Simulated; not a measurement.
# MnBi2Se4, r2SCAN: a self-consistent calculation at fixed positions

Program: an electronic-structure code (development build), plane waves with its own PAW datasets. The cell is a known structure type with other elements put in, at an estimated volume. It was generated, and needn't be a real material.

## Input

Lengths are in Å, energies in eV and positions fractional. Keys for the starting density, mixing and convergence are left out.

```yaml
crystal:
  lattice:
    - [2.065861, 3.578172, 0.0]
    - [-2.065861, 3.578172, 0.0]
    - [0.0, -2.385448, 13.001209]
  atoms:
    - { symbol: Mn, position: [0.0, 0.0, 0.0] }
    - { symbol: Bi, position: [0.4249, 0.4249, 0.2747] }
    - { symbol: Bi, position: [0.5751, 0.5751, 0.7253] }
    - { symbol: Se, position: [0.1333, 0.1333, 0.3999] }
    - { symbol: Se, position: [0.8667, 0.8667, 0.6001] }
    - { symbol: Se, position: [0.2944, 0.2944, 0.8832] }
    - { symbol: Se, position: [0.7056, 0.7056, 0.1168] }
kpoints:
  mp_grid: { grid: [5, 5, 2], shift: [0.5, 0.5, 0.5] }
magnetization:
  spin_polarized: false
scf:
  occupations: { method: methfessel_paxton, width: 0.0434 }
  lower_state_search: "off"
hamiltonian:
  pseudopotentials: { kind: paw }
  xc: r2scan
basis:
  ecutwfc: 500
```

## Result

- Free energy: -50638.3197 eV per cell, -7234.0457 eV per atom (its zero depends on the PAW datasets)
- Energy extrapolated to zero smearing: -50638.3189 eV per cell
- Valence electrons: 109
- k-points at the start of the run: 15
- Spin: not polarised

Electrons near each atom are the smooth valence density's integral over a sphere (radii in Å: Mn 1.40, Bi 1.40, Se 1.40). The spheres may overlap, only waves up to 11 Å⁻¹ are summed, and the values aren't ionic charges.

| Atom | Electrons |
|---|---|
| Mn 1 | 13.84 |
| Bi 2 | 12.62 |
| Bi 3 | 12.62 |
| Se 4 | 14.91 |
| Se 5 | 14.91 |
| Se 6 | 14.95 |
| Se 7 | 14.95 |

Long-wave Fourier components of the smooth valence density, as its integral over the cell times exp(-iG·r), in electrons:

| h k l | d, Å | Re | Im |
|---|---|---|---|
| 0 0 1 | 13.001 | 8.16 | 0.00 |
| 0 0 2 | 6.501 | 1.58 | 0.00 |
| 0 0 3 | 4.334 | 14.4 | 0.00 |
| 1 0 0 | 3.563 | 4.47 | 0.00 |
| 0 1 0 | 3.563 | 4.47 | 0.00 |
| 1 1 -1 | 3.563 | 4.47 | 0.00 |
| 1 0 -1 | 3.519 | -0.82 | 0.00 |
| 0 1 -1 | 3.519 | -0.82 | 0.00 |
| 1 1 0 | 3.519 | -0.83 | 0.00 |
| 1 0 1 | 3.359 | -7.01 | 0.00 |
| 0 1 1 | 3.359 | -7.01 | 0.00 |
| 1 1 -2 | 3.359 | -7.02 | 0.00 |
| 1 0 -2 | 3.252 | -11.2 | 0.00 |
| 0 1 -2 | 3.252 | -11.2 | 0.00 |

This state isn't known to be the ground state.
